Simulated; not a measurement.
# Sr4I2Br2, PBEsol: a self-consistent calculation at fixed positions

Program: an electronic-structure code (development build), plane waves with its own PAW datasets. The cell is a known structure type with other elements put in, then strained and with its atoms displaced. It was generated, and needn't be a real material.

## Input

Lengths are in Å, energies in eV and positions fractional. Keys for the starting density, mixing and convergence are left out.

```yaml
crystal:
  lattice:
    - [7.92055, -0.015244, 0.032863]
    - [-0.009348, 4.82673, -0.02193]
    - [0.034023, -0.036975, 8.17166]
  atoms:
    - { symbol: Sr, position: [0.535219, 0.970093, 0.755706] }
    - { symbol: Sr, position: [0.003748, 0.531876, 0.771181] }
    - { symbol: Sr, position: [0.495943, 0.998432, 0.254122] }
    - { symbol: Sr, position: [0.028985, 0.530112, 0.206505] }
    - { symbol: I, position: [0.171585, 0.989951, 0.523236] }
    - { symbol: I, position: [0.367623, 0.547321, 0.017425] }
    - { symbol: Br, position: [0.657572, 0.392232, 0.529435] }
    - { symbol: Br, position: [0.842181, 0.013688, 0.019677] }
kpoints:
  mp_grid: { grid: [3, 4, 3], shift: [0.5, 0.5, 0.0] }
magnetization:
  spin_polarized: false
scf:
  occupations: { method: fermi_dirac }
  lower_state_search: "off"
hamiltonian:
  pseudopotentials: { kind: paw }
  xc: pbesol
basis:
  ecutwfc: 420
```

## Result

- Free energy: -34314.9305 eV per cell, -4289.3663 eV per atom (its zero depends on the PAW datasets)
- Energy extrapolated to zero smearing: -34314.7759 eV per cell
- Valence electrons: 88
- k-points at the start of the run: 18
- Spin: not polarised

Electrons near each atom are the smooth valence density's integral over a sphere (radii in Å: Sr 1.40, I 1.40, Br 1.40). The spheres may overlap, only waves up to 11 Å⁻¹ are summed, and the values aren't ionic charges.

| Atom | Electrons |
|---|---|
| Sr 1 | 8.04 |
| Sr 2 | 8.02 |
| Sr 3 | 8.05 |
| Sr 4 | 8.05 |
| I 5 | 15.10 |
| I 6 | 15.16 |
| Br 7 | 6.06 |
| Br 8 | 6.05 |

Long-wave Fourier components of the smooth valence density, as its integral over the cell times exp(-iG·r), in electrons:

| h k l | d, Å | Re | Im |
|---|---|---|---|
| 0 0 1 | 8.171 | 3.72 | 1.18 |
| 1 0 0 | 7.920 | -3.07 | -15.0 |
| 1 0 1 | 5.711 | -10.1 | 3.31 |
| 1 0 -1 | 5.664 | -4.85 | 0.00 |
| 0 1 0 | 4.827 | 1.84 | 5.36 |
| 0 1 -1 | 4.172 | -18.8 | 4.13 |
| 0 1 1 | 4.139 | -19.6 | 7.50 |
| 1 -1 0 | 4.129 | -12.1 | 0.59 |
| 1 1 0 | 4.115 | 0.06 | 1.43 |
| 0 0 2 | 4.086 | 9.23 | -9.95 |
| 2 0 0 | 3.960 | 11.8 | -2.79 |
| 1 -1 1 | 3.703 | 2.46 | 28.7 |
| 1 1 -1 | 3.680 | -2.65 | 20.9 |
| 1 1 1 | 3.670 | 3.37 | 20.4 |

This state isn't known to be the ground state.
